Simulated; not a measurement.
# Sc5F15, PBEsol: a self-consistent calculation at fixed positions

Program: an electronic-structure code (development build), plane waves with its own PAW datasets. The cell is a slab in vacuum. It was generated, and needn't be a real material.

## Input

Lengths are in Å, energies in eV and positions fractional. Keys for the starting density, mixing and convergence are left out.

```yaml
crystal:
  lattice:
    - [4.005606, 0.0, 0.0]
    - [-0.129412, -4.119851, 0.0]
    - [0.0, 0.0, 33.18189131]
  atoms:
    - { symbol: Sc, position: [0.969271, 0.988758, 0.27807059] }
    - { symbol: Sc, position: [0.923305, 0.023746, 0.4052562] }
    - { symbol: Sc, position: [0.841072, 0.98589, 0.5286385] }
    - { symbol: Sc, position: [0.815193, 0.028761, 0.65902994] }
    - { symbol: Sc, position: [0.741386, 0.966972, 0.78427422] }
    - { symbol: F, position: [0.001878, 0.003259, 0.21572578] }
    - { symbol: F, position: [0.959549, 0.006959, 0.34578282] }
    - { symbol: F, position: [0.87703, 0.972238, 0.46966986] }
    - { symbol: F, position: [0.820285, 0.964723, 0.59850252] }
    - { symbol: F, position: [0.737064, 0.978076, 0.71896346] }
    - { symbol: F, position: [0.952445, 0.500621, 0.28262742] }
    - { symbol: F, position: [0.931642, 0.499593, 0.40477376] }
    - { symbol: F, position: [0.810242, 0.46376, 0.53769064] }
    - { symbol: F, position: [0.801324, 0.488883, 0.65648222] }
    - { symbol: F, position: [0.734333, 0.489301, 0.78123157] }
    - { symbol: F, position: [0.45209, 0.992008, 0.28215836] }
    - { symbol: F, position: [0.41054, 0.975033, 0.40768443] }
    - { symbol: F, position: [0.36072, 0.022845, 0.530562] }
    - { symbol: F, position: [0.303744, 0.964629, 0.65667305] }
    - { symbol: F, position: [0.244538, 0.9456, 0.78285366] }
kpoints:
  mp_grid: { grid: [5, 5, 1], shift: [0.5, 0.0, 0.0] }
magnetization:
  spin_polarized: false
scf:
  occupations: { method: fermi_dirac }
hamiltonian:
  pseudopotentials: { kind: paw }
  xc: pbesol
basis:
  ecutwfc: 420
```

## Result

- Free energy: -22595.7707 eV per cell, -1129.7885 eV per atom (its zero depends on the PAW datasets)
- Energy extrapolated to zero smearing: -22595.6793 eV per cell
- Valence electrons: 160
- k-points at the start of the run: 13
- Spin: not polarised

Electrons near each atom are the smooth valence density's integral over a sphere (radii in Å: Sc 1.40, F 0.96). The spheres may overlap, only waves up to 11 Å⁻¹ are summed, and the values aren't ionic charges.

| Atom | Electrons |
|---|---|
| Sc 1 | 9.89 |
| Sc 2 | 10.04 |
| Sc 3 | 9.96 |
| Sc 4 | 10.16 |
| Sc 5 | 9.84 |
| F 6 | 6.54 |
| F 7 | 6.70 |
| F 8 | 6.72 |
| F 9 | 6.68 |
| F 10 | 6.69 |
| F 11 | 6.71 |
| F 12 | 6.72 |
| F 13 | 6.71 |
| F 14 | 6.73 |
| F 15 | 6.71 |
| F 16 | 6.74 |
| F 17 | 6.74 |
| F 18 | 6.74 |
| F 19 | 6.73 |
| F 20 | 6.73 |

Long-wave Fourier components of the smooth valence density, as its integral over the cell times exp(-iG·r), in electrons:

| h k l | d, Å | Re | Im |
|---|---|---|---|
| 0 0 1 | 33.182 | -74.8 | 8.65 |
| 0 0 2 | 16.591 | -29.7 | 6.47 |
| 0 0 3 | 11.061 | 10.5 | -4.26 |
| 0 0 4 | 8.296 | 19.9 | -10.7 |
| 0 0 5 | 6.636 | 8.12 | -6.31 |
| 0 0 6 | 5.530 | -8.90 | 13.3 |
| 0 0 7 | 4.740 | -14.2 | 36.3 |
| 0 0 8 | 4.148 | -1.32 | -69.0 |
| 0 1 0 | 4.120 | 67.8 | 4.78 |
| 0 1 1 | 4.088 | -35.3 | 0.15 |
| 0 1 -1 | 4.088 | -28.4 | 0.35 |
| 1 0 0 | 4.004 | 37.5 | 43.4 |
| 0 1 2 | 3.998 | -13.1 | -3.24 |
| 0 1 -2 | 3.998 | -10.8 | -5.09 |

This state isn't known to be the ground state.
